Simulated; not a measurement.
# Ga2Ni4Hf2, PBE: a self-consistent calculation at fixed positions

Program: an electronic-structure code (development build), plane waves with its own PAW datasets. The cell is a slab in vacuum. It was generated, and needn't be a real material.

## Input

Lengths are in Å, energies in eV and positions fractional. Keys for the starting density, mixing and convergence are left out.

```yaml
crystal:
  lattice:
    - [4.349642, 0.0, 0.0]
    - [2.222185, 3.681887, 0.0]
    - [0.0, 0.0, 23.38621356]
  atoms:
    - { symbol: Ga, position: [0.063039, 0.026857, 0.363462] }
    - { symbol: Ga, position: [0.399846, 0.355822, 0.5170626] }
    - { symbol: Ni, position: [0.400736, 0.3574, 0.40364447] }
    - { symbol: Ni, position: [0.761975, 0.678373, 0.56032062] }
    - { symbol: Ni, position: [0.062058, 0.032945, 0.4777693] }
    - { symbol: Ni, position: [0.41274, 0.376083, 0.636538] }
    - { symbol: Hf, position: [0.729112, 0.701028, 0.44024388] }
    - { symbol: Hf, position: [0.081477, 0.036163, 0.59656618] }
kpoints:
  mp_grid: { grid: [5, 5, 1], shift: [0.5, 0.0, 0.0] }
magnetization:
  spin_polarized: false
scf:
  occupations: { method: fermi_dirac }
  lower_state_search: "off"
hamiltonian:
  pseudopotentials: { kind: paw }
  xc: pbe
efield:
  axis: 3
  dipole_correction: true
  amplitude: -0.06
basis:
  ecutwfc: 420
```

## Result

- Free energy: -62367.6245 eV per cell, -7795.9531 eV per atom (its zero depends on the PAW datasets)
- Energy extrapolated to zero smearing: -62367.5263 eV per cell
- Valence electrons: 150
- k-points at the start of the run: 13
- Spin: not polarised

Electrons near each atom are the smooth valence density's integral over a sphere (radii in Å: Ga 1.40, Ni 1.38, Hf 1.40). The spheres may overlap, only waves up to 11 Å⁻¹ are summed, and the values aren't ionic charges.

| Atom | Electrons |
|---|---|
| Ga 1 | 11.86 |
| Ga 2 | 12.18 |
| Ni 3 | 17.71 |
| Ni 4 | 17.72 |
| Ni 5 | 17.80 |
| Ni 6 | 17.39 |
| Hf 7 | 24.08 |
| Hf 8 | 23.99 |

Long-wave Fourier components of the smooth valence density, as its integral over the cell times exp(-iG·r), in electrons:

| h k l | d, Å | Re | Im |
|---|---|---|---|
| 0 0 1 | 23.386 | -127 | 4.36 |
| 0 0 2 | 11.693 | 71.1 | -4.81 |
| 0 0 3 | 7.795 | -10.0 | 0.08 |
| 0 0 4 | 5.847 | -29.7 | 7.59 |
| 0 0 5 | 4.677 | 38.3 | -14.1 |
| 0 0 6 | 3.898 | -24.5 | 16.1 |
| 1 1 0 | 3.766 | 8.30 | -1.36 |
| 1 0 0 | 3.724 | 5.67 | -7.13 |
| 1 1 1 | 3.718 | -5.75 | 7.53 |
| 1 1 -1 | 3.718 | -1.32 | -0.03 |
| 0 1 0 | 3.682 | 4.88 | -6.99 |
| 1 0 1 | 3.678 | -1.15 | 0.84 |
| 1 0 -1 | 3.678 | -10.8 | 3.61 |
| 0 1 1 | 3.637 | 0.51 | -0.05 |

This state isn't known to be the ground state.
